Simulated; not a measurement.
# Sr2F8Cu2, PBE: a self-consistent calculation at fixed positions

Program: an electronic-structure code (development build), plane waves with its own PAW datasets. The cell is disordered. It was generated, and needn't be a real material.

## Input

Lengths are in Å, energies in eV and positions fractional. Keys for the starting density, mixing and convergence are left out.

```yaml
crystal:
  lattice:
    - [5.36808, -0.926063, -0.393159]
    - [-0.099716, 5.738046, -0.191679]
    - [-0.320781, -0.167936, 6.055984]
  atoms:
    - { symbol: Sr, position: [0.575811, 0.024461, 0.529404] }
    - { symbol: Sr, position: [0.529329, 0.659581, 0.00477] }
    - { symbol: F, position: [0.060541, 0.751551, 0.446306] }
    - { symbol: F, position: [0.364068, 0.191871, 0.868875] }
    - { symbol: F, position: [0.701957, 0.139389, 0.000146] }
    - { symbol: F, position: [0.393688, 0.52952, 0.531646] }
    - { symbol: F, position: [0.829769, 0.459167, 0.413185] }
    - { symbol: F, position: [0.000771, 0.360509, 0.681134] }
    - { symbol: F, position: [0.45176, 0.225112, 0.157377] }
    - { symbol: F, position: [0.903273, 0.409192, 0.94948] }
    - { symbol: Cu, position: [0.045774, 0.86896, 0.814609] }
    - { symbol: Cu, position: [0.050984, 0.106246, 0.244343] }
kpoints:
  mp_grid: { grid: [4, 3, 3], shift: [0.5, 0.5, 0.5] }
magnetization:
  spin_polarized: false
scf:
  occupations: { method: fermi_dirac }
  lower_state_search: "off"
hamiltonian:
  pseudopotentials: { kind: paw }
  xc: pbe
basis:
  ecutwfc: 420
```

## Result

- Free energy: -26795.4910 eV per cell, -2232.9576 eV per atom (its zero depends on the PAW datasets)
- Energy extrapolated to zero smearing: -26795.3565 eV per cell
- Valence electrons: 114
- k-points at the start of the run: 18
- Spin: not polarised

Electrons near each atom are the smooth valence density's integral over a sphere (radii in Å: Sr 1.40, F 0.96, Cu 1.40). The spheres may overlap, only waves up to 11 Å⁻¹ are summed, and the values aren't ionic charges.

| Atom | Electrons |
|---|---|
| Sr 1 | 7.94 |
| Sr 2 | 7.92 |
| F 3 | 6.56 |
| F 4 | 6.64 |
| F 5 | 6.63 |
| F 6 | 6.60 |
| F 7 | 6.54 |
| F 8 | 6.51 |
| F 9 | 6.64 |
| F 10 | 6.56 |
| Cu 11 | 17.96 |
| Cu 12 | 17.90 |

Long-wave Fourier components of the smooth valence density, as the integral over the cell of the density times exp(-iG·r), in electrons:

| h k l | d, Å | Re | Im |
|---|---|---|---|
| 0 0 1 | 6.002 | 7.31 | 2.88 |
| 0 1 0 | 5.624 | 13.6 | -13.1 |
| 1 0 0 | 5.321 | 22.6 | -3.39 |
| 1 -1 0 | 4.302 | 6.59 | -12.9 |
| 0 1 -1 | 4.288 | 24.6 | -4.42 |
| 1 0 -1 | 4.273 | -4.94 | 0.09 |
| 0 1 1 | 3.942 | -5.48 | -12.1 |
| 1 0 1 | 3.743 | -0.14 | 5.43 |
| 1 -1 -1 | 3.570 | -1.02 | 4.42 |
| 1 1 0 | 3.539 | 14.8 | -1.87 |
| 1 -1 1 | 3.427 | 14.0 | -14.5 |
| 1 1 -1 | 3.256 | 16.3 | -0.02 |
| 0 0 2 | 3.001 | 0.00 | 13.2 |
| 1 1 1 | 2.876 | -10.6 | -3.19 |

This state isn't known to be the ground state.
